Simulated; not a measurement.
# Bi4Cl2O3, PBE: a self-consistent calculation at fixed positions

Program: an electronic-structure code (development build), plane waves with its own PAW datasets. The cell is a crystal's, with a point defect. It was generated, and needn't be a real material.

## Input

Lengths are in Å, energies in eV and positions fractional. Keys for the starting density, mixing and convergence are left out.

```yaml
crystal:
  lattice:
    - [-5.532186, 0.004998, 0.029931]
    - [0.004952, -5.480127, -0.004566]
    - [2.733048, 0.00259, 6.083533]
  atoms:
    - { symbol: Bi, position: [0.41671, 0.756974, 0.769692] }
    - { symbol: Bi, position: [0.638299, 0.23308, 0.208869] }
    - { symbol: Bi, position: [0.114618, 0.740481, 0.180934] }
    - { symbol: Bi, position: [0.912917, 0.252023, 0.801901] }
    - { symbol: Cl, position: [0.746876, 0.72068, 0.481807] }
    - { symbol: Cl, position: [0.256275, 0.213666, 0.513099] }
    - { symbol: O, position: [0.761715, 0.995885, 0.968008] }
    - { symbol: O, position: [0.221286, 0.512843, 0.996759] }
    - { symbol: O, position: [0.726788, 0.500633, 0.010844] }
kpoints:
  mp_grid: { grid: [4, 4, 3], shift: [0.0, 0.0, 0.0] }
magnetization:
  spin_polarized: false
scf:
  occupations: { method: fermi_dirac }
  lower_state_search: "off"
hamiltonian:
  pseudopotentials: { kind: paw }
  xc: pbe
basis:
  ecutwfc: 420
```

## Result

- Free energy: -53446.0199 eV per cell, -5938.4467 eV per atom (its zero depends on the PAW datasets)
- Energy extrapolated to zero smearing: -53445.9428 eV per cell
- Valence electrons: 92
- k-points at the start of the run: 26
- Spin: not polarised

Electrons near each atom are the smooth valence density's integral over a sphere (radii in Å: Bi 1.40, Cl 1.28, O 0.95). The spheres may overlap, only waves up to 11 Å⁻¹ are summed, and the values aren't ionic charges.

| Atom | Electrons |
|---|---|
| Bi 1 | 12.66 |
| Bi 2 | 12.68 |
| Bi 3 | 12.84 |
| Bi 4 | 12.75 |
| Cl 5 | 6.17 |
| Cl 6 | 6.18 |
| O 7 | 5.68 |
| O 8 | 5.70 |
| O 9 | 5.65 |

Long-wave Fourier components of the smooth valence density, as its integral over the cell times exp(-iG·r), in electrons:

| h k l | d, Å | Re | Im |
|---|---|---|---|
| 0 0 1 | 6.098 | 18.7 | 1.48 |
| 0 1 0 | 5.480 | -4.27 | 0.69 |
| 1 0 0 | 5.059 | 1.32 | 6.76 |
| 1 0 -1 | 5.018 | 2.38 | 6.58 |
| 0 1 -1 | 4.079 | -5.17 | -1.06 |
| 0 1 1 | 4.073 | -5.36 | 1.48 |
| 1 -1 0 | 3.721 | -16.0 | 6.71 |
| 1 1 0 | 3.713 | 13.3 | 0.88 |
| 1 -1 -1 | 3.702 | 12.5 | 2.21 |
| 1 1 -1 | 3.699 | -12.8 | 10.3 |
| 1 0 1 | 3.293 | 4.88 | 3.86 |
| 1 0 -2 | 3.259 | 7.42 | 1.97 |
| 0 0 2 | 3.049 | -5.85 | -1.65 |
| 1 -1 1 | 2.826 | -33.7 | 7.76 |

This state isn't known to be the ground state.
